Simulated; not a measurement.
# Tl2Ba2Ir2, PBE: a self-consistent calculation at fixed positions

Program: an electronic-structure code (development build), plane waves with its own PAW datasets. The cell is a known structure type with other elements put in, at an estimated volume. It was generated, and needn't be a real material.

## Input

Lengths are in Å, energies in eV and positions fractional. Keys for the starting density, mixing and convergence are left out.

```yaml
crystal:
  lattice:
    - [0.0, 3.773101, 0.0]
    - [6.705304, -1.88655, 0.0]
    - [1.860313, 0.0, -6.280311]
  atoms:
    - { symbol: Tl, position: [0.362, 0.724, 0.851] }
    - { symbol: Tl, position: [0.638, 0.276, 0.149] }
    - { symbol: Ba, position: [0.128, 0.256, 0.654] }
    - { symbol: Ba, position: [0.872, 0.744, 0.346] }
    - { symbol: Ir, position: [0.748, 0.496, 0.76] }
    - { symbol: Ir, position: [0.252, 0.504, 0.24] }
kpoints:
  mp_grid: { grid: [5, 3, 3], shift: [0.5, 0.5, 0.5] }
magnetization:
  spin_polarized: false
scf:
  occupations: { method: fermi_dirac }
  lower_state_search: "off"
hamiltonian:
  pseudopotentials: { kind: paw }
  xc: pbe
basis:
  ecutwfc: 420
```

## Result

- Free energy: -58654.6983 eV per cell, -9775.7831 eV per atom (its zero depends on the PAW datasets)
- Energy extrapolated to zero smearing: -58654.6562 eV per cell
- Valence electrons: 80
- k-points at the start of the run: 23
- Spin: not polarised

Electrons near each atom are the smooth valence density's integral over a sphere (radii in Å: Tl 1.40, Ba 1.40, Ir 1.40). The spheres may overlap, only waves up to 11 Å⁻¹ are summed, and the values aren't ionic charges.

| Atom | Electrons |
|---|---|
| Tl 1 | 11.58 |
| Tl 2 | 11.58 |
| Ba 3 | 7.68 |
| Ba 4 | 7.68 |
| Ir 5 | 16.39 |
| Ir 6 | 16.39 |

Long-wave Fourier components of the smooth valence density, as its integral over the cell times exp(-iG·r), in electrons:

| h k l | d, Å | Re | Im |
|---|---|---|---|
| 0 1 0 | 6.429 | -34.4 | 0.00 |
| 0 0 1 | 6.280 | 6.37 | 0.00 |
| 0 1 1 | 5.309 | -7.99 | 0.00 |
| 0 1 -1 | 3.965 | 1.94 | 0.00 |
| 1 0 0 | 3.620 | -4.65 | 0.00 |
| 1 -1 0 | 3.620 | -4.65 | 0.00 |
| 0 2 1 | 3.262 | -0.53 | 0.00 |
| 1 0 1 | 3.251 | -16.7 | 0.00 |
| 1 -1 -1 | 3.251 | -16.7 | 0.00 |
| 0 2 0 | 3.215 | -0.35 | 0.00 |
| 0 1 2 | 3.203 | 0.96 | 0.00 |
| 0 0 2 | 3.140 | -27.9 | 0.00 |
| 1 0 -1 | 3.033 | -0.55 | 0.00 |
| 1 -1 1 | 3.033 | -0.55 | 0.00 |

This state isn't known to be the ground state.
